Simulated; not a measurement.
# K2SeBr5Cl, PBE: a self-consistent calculation at fixed positions

Program: an electronic-structure code (development build), plane waves with its own PAW datasets. The cell is a crystal's, with a point defect. It was generated, and needn't be a real material.

## Input

Lengths are in Å, energies in eV and positions fractional. Keys for the starting density, mixing and convergence are left out.

```yaml
crystal:
  lattice:
    - [-0.078652, 5.110789, 5.260864]
    - [5.073099, -0.001196, 5.183409]
    - [5.2296, 5.189834, -0.157696]
  atoms:
    - { symbol: K, position: [0.249456, 0.252655, 0.232371] }
    - { symbol: K, position: [0.742908, 0.734127, 0.773298] }
    - { symbol: Se, position: [0.040123, 0.998646, 0.974444] }
    - { symbol: Br, position: [0.722343, 0.261628, 0.264518] }
    - { symbol: Br, position: [0.266927, 0.749379, 0.242366] }
    - { symbol: Br, position: [0.224904, 0.765662, 0.766746] }
    - { symbol: Cl, position: [0.728339, 0.230825, 0.772633] }
    - { symbol: Br, position: [0.263201, 0.260915, 0.750727] }
    - { symbol: Br, position: [0.74811, 0.748404, 0.235547] }
kpoints:
  mp_grid: { grid: [3, 3, 3], shift: [0.5, 0.5, 0.0] }
magnetization:
  spin_polarized: false
scf:
  occupations: { method: fermi_dirac, width: 0.05 }
  lower_state_search: "off"
hamiltonian:
  pseudopotentials: { kind: paw }
  xc: pbe
basis:
  ecutwfc: 420
```

## Result

- Free energy: -23547.5553 eV per cell, -2616.3950 eV per atom (its zero depends on the PAW datasets)
- Energy extrapolated to zero smearing: -23547.5553 eV per cell
- Valence electrons: 76
- k-points at the start of the run: 14
- Spin: not polarised

Electrons near each atom are the smooth valence density's integral over a sphere (radii in Å: K 1.40, Se 1.40, Br 1.40, Cl 1.28). The spheres may overlap, only waves up to 11 Å⁻¹ are summed, and the values aren't ionic charges.

| Atom | Electrons |
|---|---|
| K 1 | 7.78 |
| K 2 | 7.78 |
| Se 3 | 14.74 |
| Br 4 | 6.00 |
| Br 5 | 6.02 |
| Br 6 | 6.12 |
| Cl 7 | 6.12 |
| Br 8 | 6.01 |
| Br 9 | 5.98 |

Long-wave Fourier components of the smooth valence density, as its integral over the cell times exp(-iG·r), in electrons:

| h k l | d, Å | Re | Im |
|---|---|---|---|
| 0 0 1 | 6.169 | 17.7 | 2.26 |
| 1 0 0 | 6.045 | 11.3 | -2.84 |
| 1 1 1 | 5.929 | 11.1 | -0.89 |
| 0 1 0 | 5.929 | 13.6 | -0.36 |
| 1 1 0 | 5.296 | 9.85 | -1.78 |
| 0 1 1 | 5.186 | 10.3 | 4.17 |
| 1 0 1 | 5.150 | 9.44 | -0.23 |
| 1 0 -1 | 3.791 | 15.3 | -5.20 |
| 0 1 -1 | 3.720 | 15.0 | -1.43 |
| 1 1 2 | 3.681 | 14.9 | 2.47 |
| 2 1 1 | 3.665 | 14.6 | -2.06 |
| 1 -1 0 | 3.628 | 15.0 | -4.90 |
| 1 2 1 | 3.626 | 16.2 | 2.15 |
| 1 1 -1 | 3.238 | 10.2 | -4.93 |

This state isn't known to be the ground state.
